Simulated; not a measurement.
# Mn4Co4Si3, r2SCAN: a self-consistent calculation at fixed positions

Program: an electronic-structure code (development build), plane waves with its own PAW datasets. The cell is a crystal's, with a point defect. It was generated, and needn't be a real material.

## Input

Lengths are in Å, energies in eV and positions fractional. Keys for the starting density, mixing and convergence are left out.

```yaml
crystal:
  lattice:
    - [5.91977, 0.090828, -0.013693]
    - [0.057612, 3.688477, -0.04602]
    - [-0.016126, -0.085444, 6.801133]
  atoms:
    - { symbol: Mn, position: [0.011717, 0.23088, 0.161956] }
    - { symbol: Mn, position: [0.516839, 0.683705, 0.658803] }
    - { symbol: Mn, position: [0.455999, 0.330196, 0.345384] }
    - { symbol: Mn, position: [0.962197, 0.760126, 0.784201] }
    - { symbol: Co, position: [0.196747, 0.276026, 0.553021] }
    - { symbol: Co, position: [0.375442, 0.746481, 0.036654] }
    - { symbol: Co, position: [0.66304, 0.29271, 0.945764] }
    - { symbol: Co, position: [0.826789, 0.760263, 0.408329] }
    - { symbol: Si, position: [0.753803, 0.240124, 0.606675] }
    - { symbol: Si, position: [0.819184, 0.713566, 0.13809] }
    - { symbol: Si, position: [0.24245, 0.810817, 0.412006] }
kpoints:
  mp_grid: { grid: [3, 5, 3], shift: [0.0, 0.5, 0.5] }
magnetization:
  spin_polarized: false
scf:
  occupations: { method: gaussian, width: 0.0251 }
  lower_state_search: "off"
hamiltonian:
  pseudopotentials: { kind: paw }
  xc: r2scan
basis:
  ecutwfc: 500
```

## Result

- Free energy: -38048.7656 eV per cell, -3458.9787 eV per atom (its zero depends on the PAW datasets)
- Energy extrapolated to zero smearing: -38048.7619 eV per cell
- Valence electrons: 140
- k-points at the start of the run: 23
- Spin: not polarised

Electrons near each atom are the smooth valence density's integral over a sphere (radii in Å: Mn 1.40, Co 1.39, Si 1.40). The spheres may overlap, only waves up to 11 Å⁻¹ are summed, and the values aren't ionic charges.

| Atom | Electrons |
|---|---|
| Mn 1 | 14.74 |
| Mn 2 | 14.87 |
| Mn 3 | 15.01 |
| Mn 4 | 14.31 |
| Co 5 | 17.38 |
| Co 6 | 16.32 |
| Co 7 | 16.84 |
| Co 8 | 17.48 |
| Si 9 | 4.04 |
| Si 10 | 4.93 |
| Si 11 | 4.49 |

Long-wave Fourier components of the smooth valence density, as its integral over the cell times exp(-iG·r), in electrons:

| h k l | d, Å | Re | Im |
|---|---|---|---|
| 0 0 1 | 6.800 | -6.09 | -1.94 |
| 1 0 0 | 5.918 | -5.19 | 4.02 |
| 1 0 -1 | 4.473 | -0.81 | 9.22 |
| 1 0 1 | 4.455 | -7.87 | 4.42 |
| 0 1 0 | 3.686 | -13.3 | 2.72 |
| 0 0 2 | 3.400 | 15.3 | -0.17 |
| 0 1 -1 | 3.275 | 18.2 | 1.51 |
| 0 1 1 | 3.207 | -11.6 | -2.58 |
| 1 1 0 | 3.173 | 3.48 | -0.96 |
| 1 -1 0 | 3.086 | 22.3 | 1.66 |
| 2 0 0 | 2.959 | 12.6 | 11.4 |
| 1 0 -2 | 2.953 | 9.81 | -3.47 |
| 1 0 2 | 2.943 | -36.6 | -8.89 |
| 1 1 -1 | 2.902 | 36.1 | -15.0 |

This state isn't known to be the ground state.
